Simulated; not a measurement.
# PbLi3, PBE0: a self-consistent calculation at fixed positions

Program: an electronic-structure code (development build), plane waves with its own PAW datasets. The cell is strained, with displaced atoms. It was generated, and needn't be a real material.

## Input

Lengths are in Å, energies in eV and positions fractional. Keys for the starting density, mixing and convergence are left out.

```yaml
crystal:
  lattice:
    - [0.060765, 3.344858, 3.307472]
    - [3.227692, 0.019704, 3.348534]
    - [3.319076, 3.477305, -0.071681]
  atoms:
    - { symbol: Pb, position: [0.970676, 0.018965, 0.017876] }
    - { symbol: Li, position: [0.518934, 0.49261, 0.490455] }
    - { symbol: Li, position: [0.233803, 0.254397, 0.224689] }
    - { symbol: Li, position: [0.762076, 0.724428, 0.754229] }
kpoints:
  mp_grid: { grid: [3, 3, 3], shift: [0, 0, 0] }
magnetization:
  spin_polarized: false
scf:
  occupations: { method: fermi_dirac }
hamiltonian:
  pseudopotentials: { kind: paw }
  xc: pbe0
basis:
  ecutwfc: 420
```

## Result

The hybrid ran on the mesh above. Its free energy and density were then corrected to a 5×5×5 mesh, by adding the change that a PBE run showed between the two meshes.

- Free energy: -12522.6658 eV per cell, -3130.6665 eV per atom (its zero depends on the PAW datasets)
- Valence electrons: 23
- k-points at the start of the run: 14
- Spin: not polarised

Electrons near each atom are the smooth valence density's integral over a sphere (radii in Å: Pb 1.40, Li 1.40). The spheres may overlap, only waves up to 11 Å⁻¹ are summed, and the values aren't ionic charges.

| Atom | Electrons |
|---|---|
| Pb 1 | 12.12 |
| Li 2 | 2.53 |
| Li 3 | 2.73 |
| Li 4 | 2.72 |

Long-wave Fourier components of the smooth valence density, as its integral over the cell times exp(-iG·r), in electrons:

| h k l | d, Å | Re | Im |
|---|---|---|---|
| 0 0 1 | 3.962 | 7.82 | -1.18 |
| 1 1 1 | 3.854 | 6.95 | -0.47 |
| 0 1 0 | 3.818 | 6.75 | -1.23 |
| 1 0 0 | 3.760 | 7.37 | 1.95 |
| 1 0 1 | 3.397 | 6.49 | 0.18 |
| 1 1 0 | 3.362 | 6.35 | 0.08 |
| 0 1 1 | 3.240 | 5.93 | -2.16 |
| 0 1 -1 | 2.430 | 10.5 | -0.07 |
| 1 1 2 | 2.400 | 10.3 | -0.15 |
| 2 1 1 | 2.351 | 10.1 | 1.02 |
| 1 0 -1 | 2.343 | 10.0 | 1.15 |
| 1 2 1 | 2.324 | 10.0 | -0.17 |
| 1 -1 0 | 2.293 | 9.71 | 1.15 |
| 1 0 2 | 2.085 | 2.17 | -0.31 |

This state isn't known to be the ground state.
